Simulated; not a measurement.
# Li4Fe2Si2O8, a composed functional: a self-consistent calculation at fixed positions

Program: an electronic-structure code (development build), plane waves with its own PAW datasets. The cell is strained, with displaced atoms. It was generated, and needn't be a real material.

## Input

Lengths are in Å, energies in eV and positions fractional. Keys for the starting density, mixing and convergence are left out.

```yaml
crystal:
  lattice:
    - [6.285282, 0.007242, 0.003406]
    - [0.006173, 5.325729, -0.00762]
    - [0.002698, -0.00708, 4.950988]
  atoms:
    - { symbol: Li, position: [0.232784, 0.313074, 0.027108] }
    - { symbol: Li, position: [0.2535, 0.684536, 0.48089] }
    - { symbol: Li, position: [0.752368, 0.337326, 0.019635] }
    - { symbol: Li, position: [0.747119, 0.640557, 0.488023] }
    - { symbol: Fe, position: [0.503433, 0.817745, 0.028607] }
    - { symbol: Fe, position: [0.005656, 0.163432, 0.508457] }
    - { symbol: Si, position: [0.982723, 0.819573, 0.015521] }
    - { symbol: Si, position: [0.497221, 0.198101, 0.529491] }
    - { symbol: O, position: [0.21014, 0.681724, 0.937766] }
    - { symbol: O, position: [0.262861, 0.31997, 0.363046] }
    - { symbol: O, position: [0.768666, 0.677106, 0.905419] }
    - { symbol: O, position: [0.738813, 0.337227, 0.400007] }
    - { symbol: O, position: [0.979689, 0.143688, 0.899886] }
    - { symbol: O, position: [0.491158, 0.898744, 0.415408] }
    - { symbol: O, position: [0.487019, 0.180933, 0.860047] }
    - { symbol: O, position: [0.977632, 0.829956, 0.357015] }
kpoints:
  mp_grid: { grid: [3, 4, 4], shift: [0.0, 0.0, 0.5] }
magnetization:
  spin_polarized: false
scf:
  occupations: { method: gaussian, width: 0.0858 }
  lower_state_search: "off"
hamiltonian:
  pseudopotentials: { kind: paw }
  xc: { exchange: r2scan, correlation: pbe }
basis:
  ecutwfc: 500
```

## Result

- Free energy: -15628.2982 eV per cell, -976.7686 eV per atom (its zero depends on the PAW datasets)
- Energy extrapolated to zero smearing: -15628.2982 eV per cell
- Valence electrons: 100
- k-points at the start of the run: 24
- Spin: not polarised

Electrons near each atom are the smooth valence density's integral over a sphere (radii in Å: Li 1.40, Fe 1.40, Si 1.40, O 0.95). The spheres may overlap, only waves up to 11 Å⁻¹ are summed, and the values aren't ionic charges.

| Atom | Electrons |
|---|---|
| Li 1 | 4.47 |
| Li 2 | 3.40 |
| Li 3 | 4.05 |
| Li 4 | 4.30 |
| Fe 5 | 15.72 |
| Fe 6 | 15.96 |
| Si 7 | 6.24 |
| Si 8 | 5.71 |
| O 9 | 5.85 |
| O 10 | 5.82 |
| O 11 | 5.90 |
| O 12 | 5.82 |
| O 13 | 5.80 |
| O 14 | 5.85 |
| O 15 | 5.85 |
| O 16 | 5.88 |

Long-wave Fourier components of the smooth valence density, as its integral over the cell times exp(-iG·r), in electrons:

| h k l | d, Å | Re | Im |
|---|---|---|---|
| 1 0 0 | 6.285 | 1.40 | 0.98 |
| 0 1 0 | 5.326 | 13.2 | -0.53 |
| 0 0 1 | 4.951 | 1.24 | -4.59 |
| 1 1 0 | 4.068 | -1.03 | -16.6 |
| 1 -1 0 | 4.059 | 1.58 | 14.3 |
| 1 0 1 | 3.891 | -19.0 | 1.27 |
| 1 0 -1 | 3.887 | -15.8 | -1.81 |
| 0 1 -1 | 3.631 | -5.79 | 19.5 |
| 0 1 1 | 3.621 | 1.03 | 20.6 |
| 1 1 -1 | 3.145 | -7.74 | -0.08 |
| 1 -1 1 | 3.143 | -6.39 | 1.98 |
| 2 0 0 | 3.143 | 17.6 | 1.33 |
| 1 1 1 | 3.141 | -8.66 | 2.80 |
| 1 -1 -1 | 3.134 | -9.76 | 1.16 |

This state isn't known to be the ground state.
